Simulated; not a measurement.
# BaO3, PBE: a self-consistent calculation at fixed positions

Program: an electronic-structure code (development build), plane waves with its own PAW datasets. The system is an isolated atom, molecule or cluster in a periodic box.

## Input

Lengths are in Å, energies in eV and positions fractional. Keys for the starting density, mixing and convergence are left out.

```yaml
crystal:
  lattice:
    - [14.713387, 0.0, 0.0]
    - [0.0, 14.713387, 0.0]
    - [0.0, 0.0, 14.713387]
  atoms:
    - { symbol: Ba, position: [0.5, 0.5, 0.5] }
    - { symbol: O, position: [0.659162834, 0.5, 0.5] }
    - { symbol: O, position: [0.420418583, 0.637839057, 0.5] }
    - { symbol: O, position: [0.420418583, 0.362160943, 0.5] }
kpoints:
  mp_grid: { grid: [1, 1, 1], shift: [0.0, 0.0, 0.0] }
magnetization:
  spin_polarized: false
scf:
  occupations: { method: fermi_dirac }
  lower_state_search: "off"
hamiltonian:
  pseudopotentials: { kind: paw }
  xc: pbe
basis:
  ecutwfc: 420
```

## Result

- Free energy: -7641.7625 eV per cell, -1910.4406 eV per atom (its zero depends on the PAW datasets)
- Energy extrapolated to zero smearing: -7641.5493 eV per cell
- Valence electrons: 28
- k-points at the start of the run: 1
- Spin: not polarised

Electrons near each atom are the smooth valence density's integral over a sphere (radii in Å: Ba 1.40, O 0.95). The spheres may overlap, only waves up to 11 Å⁻¹ are summed, and the values aren't ionic charges.

| Atom | Electrons |
|---|---|
| Ba 1 | 7.45 |
| O 2 | 5.26 |
| O 3 | 5.26 |
| O 4 | 5.26 |

Long-wave Fourier components of the smooth valence density, as its integral over the cell times exp(-iG·r), in electrons:

| h k l | d, Å | Re | Im |
|---|---|---|---|
| 0 0 1 | 14.713 | -27.3 | 0.00 |
| 0 1 0 | 14.713 | -22.9 | 0.00 |
| 1 0 0 | 14.713 | -22.9 | -0.73 |
| 0 1 1 | 10.404 | 22.3 | 0.00 |
| 0 1 -1 | 10.404 | 22.3 | 0.00 |
| 1 0 1 | 10.404 | 22.3 | 0.72 |
| 1 0 -1 | 10.404 | 22.3 | 0.72 |
| 1 1 0 | 10.404 | 18.5 | -1.35 |
| 1 -1 0 | 10.404 | 18.5 | -1.35 |
| 1 1 1 | 8.495 | -18.0 | 1.33 |
| 1 1 -1 | 8.495 | -18.0 | 1.33 |
| 1 -1 1 | 8.495 | -18.0 | 1.33 |
| 1 -1 -1 | 8.495 | -18.0 | 1.33 |
| 0 0 2 | 7.357 | 25.5 | 0.00 |

This state isn't known to be the ground state.
